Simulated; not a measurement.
# Tm4As4Se4, LDA +U: a self-consistent calculation at fixed positions

Program: an electronic-structure code (development build), plane waves with its own PAW datasets. The cell is a known structure type with other elements put in, at an estimated volume. It was generated, and needn't be a real material.

## Input

Lengths are in Å, energies in eV and positions fractional. Keys for the starting density, mixing and convergence are left out.

```yaml
crystal:
  lattice:
    - [7.172043, 0.0, 0.0]
    - [0.0, 3.85113, 0.0]
    - [0.0, 0.0, 9.405154]
  atoms:
    - { symbol: Tm, position: [0.22995, 0.25, 0.34109] }
    - { symbol: Tm, position: [0.27005, 0.75, 0.84109] }
    - { symbol: Tm, position: [0.72995, 0.25, 0.15891] }
    - { symbol: Tm, position: [0.77005, 0.75, 0.65891] }
    - { symbol: As, position: [0.09664, 0.25, 0.03949] }
    - { symbol: As, position: [0.40336, 0.75, 0.53949] }
    - { symbol: As, position: [0.59664, 0.25, 0.46051] }
    - { symbol: As, position: [0.90336, 0.75, 0.96051] }
    - { symbol: Se, position: [0.08512, 0.25, 0.64832] }
    - { symbol: Se, position: [0.41488, 0.75, 0.14832] }
    - { symbol: Se, position: [0.58512, 0.25, 0.85168] }
    - { symbol: Se, position: [0.91488, 0.75, 0.35168] }
kpoints:
  mp_grid: { grid: [3, 5, 2], shift: [0.5, 0.0, 0.0] }
magnetization:
  spin_polarized: false
scf:
  occupations: { method: cold, width: 0.0325 }
hamiltonian:
  pseudopotentials: { kind: paw }
  xc: lda
  hubbard:
    projectors: all-electron-ortho-atomic
    sites: [{ species: As, l: p, u_eff: 4.4 }]
basis:
  ecutwfc: 420
```

## Result

- Free energy: -91358.0545 eV per cell, -7613.1712 eV per atom (its zero depends on the PAW datasets)
- Energy extrapolated to zero smearing: -91358.0559 eV per cell
- Valence electrons: 216
- k-points at the start of the run: 12
- Spin: not polarised

Electrons near each atom are the smooth valence density's integral over a sphere (radii in Å: Tm 1.40, As 1.40, Se 1.40). The spheres may overlap, only waves up to 11 Å⁻¹ are summed, and the values aren't ionic charges.

| Atom | Electrons |
|---|---|
| Tm 1 | 20.88 |
| Tm 2 | 20.88 |
| Tm 3 | 20.88 |
| Tm 4 | 20.88 |
| As 5 | 14.19 |
| As 6 | 14.19 |
| As 7 | 14.19 |
| As 8 | 14.19 |
| Se 9 | 15.01 |
| Se 10 | 15.01 |
| Se 11 | 15.01 |
| Se 12 | 15.01 |

Eigenvalues of the Hubbard occupation matrices (for one spin):

- As 5 4p: 0.46 0.49 0.74
- As 6 4p: 0.46 0.49 0.74
- As 7 4p: 0.46 0.49 0.74
- As 8 4p: 0.46 0.49 0.74

Long-wave Fourier components of the smooth valence density, as its integral over the cell times exp(-iG·r), in electrons:

| h k l | d, Å | Re | Im |
|---|---|---|---|
| 1 0 1 | 5.703 | 7.38 | 0.00 |
| 1 0 -1 | 5.703 | 7.38 | 0.00 |
| 0 0 2 | 4.703 | -3.38 | 0.00 |
| 1 0 2 | 3.933 | 27.7 | 0.00 |
| 1 0 -2 | 3.933 | -27.7 | 0.00 |
| 2 0 0 | 3.586 | -28.0 | 0.00 |
| 0 1 1 | 3.564 | -30.2 | 0.00 |
| 0 1 -1 | 3.564 | 30.2 | 0.00 |
| 2 0 1 | 3.351 | 9.06 | 0.00 |
| 2 0 -1 | 3.351 | -9.06 | 0.00 |
| 1 1 1 | 3.192 | 25.5 | 0.00 |
| 1 1 -1 | 3.192 | 25.5 | 0.00 |
| 1 -1 1 | 3.192 | -25.5 | 0.00 |
| 1 -1 -1 | 3.192 | -25.5 | 0.00 |

This state isn't known to be the ground state.
